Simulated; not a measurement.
# H2O2CoC2, PBEsol: a self-consistent calculation at fixed positions

Program: an electronic-structure code (development build), plane waves with its own PAW datasets. The cell is a known structure type with other elements put in, at an estimated volume. It was generated, and needn't be a real material.

## Input

Lengths are in Å, energies in eV and positions fractional. Keys for the starting density, mixing and convergence are left out.

```yaml
crystal:
  lattice:
    - [2.66512144, 0.0, 0.0]
    - [-1.33256072, 2.30806743, 0.0]
    - [0.0, 0.0, 28.3288721]
  atoms:
    - { symbol: H, position: [0.66667, 0.33333, 0.38533] }
    - { symbol: O, position: [0.66667, 0.33333, 0.41826] }
    - { symbol: Co, position: [0.0, 0.0, 0.45852] }
    - { symbol: O, position: [0.33333, 0.66667, 0.49822] }
    - { symbol: H, position: [0.33333, 0.66667, 0.53125] }
    - { symbol: C, position: [0.33333, 0.66667, 0.61751] }
    - { symbol: C, position: [0.66667, 0.33333, 0.6175] }
kpoints:
  mp_grid: { grid: [8, 8, 1], shift: [0.0, 0.0, 0.5] }
magnetization:
  spin_polarized: false
scf:
  occupations: { method: fermi_dirac }
  lower_state_search: "off"
hamiltonian:
  pseudopotentials: { kind: paw }
  xc: pbesol
basis:
  ecutwfc: 420
```

## Result

- Free energy: -6736.2853 eV per cell, -962.3265 eV per atom (its zero depends on the PAW datasets)
- Energy extrapolated to zero smearing: -6736.2204 eV per cell
- Valence electrons: 39
- k-points at the start of the run: 10
- Spin: not polarised

Electrons near each atom are the smooth valence density's integral over a sphere (radii in Å: H 0.66, O 0.95, Co 1.39, C 1.06). The spheres may overlap, only waves up to 11 Å⁻¹ are summed, and the values aren't ionic charges.

| Atom | Electrons |
|---|---|
| H 1 | 1.13 |
| O 2 | 5.95 |
| Co 3 | 18.16 |
| O 4 | 5.96 |
| H 5 | 1.12 |
| C 6 | 4.22 |
| C 7 | 4.22 |

Long-wave Fourier components of the smooth valence density, as its integral over the cell times exp(-iG·r), in electrons:

| h k l | d, Å | Re | Im |
|---|---|---|---|
| 0 0 1 | 28.329 | -35.1 | -2.46 |
| 0 0 2 | 14.164 | 25.2 | 6.35 |
| 0 0 3 | 9.443 | -13.4 | -11.8 |
| 0 0 4 | 7.082 | 3.81 | 17.4 |
| 0 0 5 | 5.666 | 1.10 | -20.7 |
| 0 0 6 | 4.721 | -1.69 | 20.2 |
| 0 0 7 | 4.047 | 0.21 | -15.8 |
| 0 0 8 | 3.541 | 0.85 | 9.19 |
| 0 0 9 | 3.148 | -0.10 | -2.95 |
| 0 0 10 | 2.833 | -2.28 | -1.03 |
| 0 0 11 | 2.575 | 5.04 | 2.23 |
| 0 0 12 | 2.361 | -6.82 | -1.52 |
| 0 1 0 | 2.308 | 5.16 | 0.01 |
| 1 0 0 | 2.308 | 5.16 | -0.01 |

This state isn't known to be the ground state.
